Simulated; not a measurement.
# B6Au3, PBEsol: a self-consistent calculation at fixed positions

Program: an electronic-structure code (development build), plane waves with its own PAW datasets. The cell is a slab in vacuum. It was generated, and needn't be a real material.

## Input

Lengths are in Å, energies in eV and positions fractional. Keys for the starting density, mixing and convergence are left out.

```yaml
crystal:
  lattice:
    - [3.231208, 0.0, 0.0]
    - [0.220488, 3.411448, 0.0]
    - [0.0, 0.0, 18.43229]
  atoms:
    - { symbol: B, position: [0.407898, 0.498159, 0.075442] }
    - { symbol: B, position: [0.897924, 0.512754, 0.232501] }
    - { symbol: B, position: [0.382171, 0.518538, 0.388984] }
    - { symbol: B, position: [0.920671, 0.495116, 0.128829] }
    - { symbol: B, position: [0.388545, 0.489862, 0.284983] }
    - { symbol: B, position: [0.878496, 0.523265, 0.439718] }
    - { symbol: Au, position: [0.907431, 0.004727, 0.024795] }
    - { symbol: Au, position: [0.43214, 0.994872, 0.181825] }
    - { symbol: Au, position: [0.917542, 0.002764, 0.337444] }
kpoints:
  mp_grid: { grid: [6, 5, 1], shift: [0.0, 0.5, 0.0] }
magnetization:
  spin_polarized: false
scf:
  occupations: { method: gaussian, width: 0.1942 }
  lower_state_search: "off"
hamiltonian:
  pseudopotentials: { kind: paw }
  xc: pbesol
basis:
  ecutwfc: 420
```

## Result

- Free energy: -39927.2323 eV per cell, -4436.3591 eV per atom (its zero depends on the PAW datasets)
- Energy extrapolated to zero smearing: -39927.1983 eV per cell
- Valence electrons: 75
- k-points at the start of the run: 16
- Spin: not polarised

Electrons near each atom are the smooth valence density's integral over a sphere (radii in Å: B 1.15, Au 1.40). The spheres may overlap, only waves up to 11 Å⁻¹ are summed, and the values aren't ionic charges.

| Atom | Electrons |
|---|---|
| B 1 | 2.64 |
| B 2 | 2.89 |
| B 3 | 2.81 |
| B 4 | 2.84 |
| B 5 | 2.87 |
| B 6 | 2.45 |
| Au 7 | 17.71 |
| Au 8 | 17.95 |
| Au 9 | 17.94 |

Long-wave Fourier components of the smooth valence density, as its integral over the cell times exp(-iG·r), in electrons:

| h k l | d, Å | Re | Im |
|---|---|---|---|
| 0 0 1 | 18.432 | 15.8 | -48.1 |
| 0 0 2 | 9.216 | -4.03 | -2.87 |
| 0 0 3 | 6.144 | 15.0 | -8.23 |
| 0 0 4 | 4.608 | -0.14 | -5.79 |
| 0 0 5 | 3.687 | 15.2 | 7.17 |
| 0 1 0 | 3.411 | 29.1 | 0.18 |
| 0 1 1 | 3.354 | 11.9 | -18.3 |
| 0 1 -1 | 3.354 | 11.2 | 17.5 |
| 1 0 0 | 3.224 | 9.80 | 7.53 |
| 0 1 2 | 3.199 | -1.08 | -2.61 |
| 0 1 -2 | 3.199 | -1.22 | 1.83 |
| 1 0 1 | 3.176 | 1.47 | 0.73 |
| 1 0 -1 | 3.176 | -1.36 | 2.03 |
| 0 0 6 | 3.072 | 24.6 | -16.6 |

This state isn't known to be the ground state.
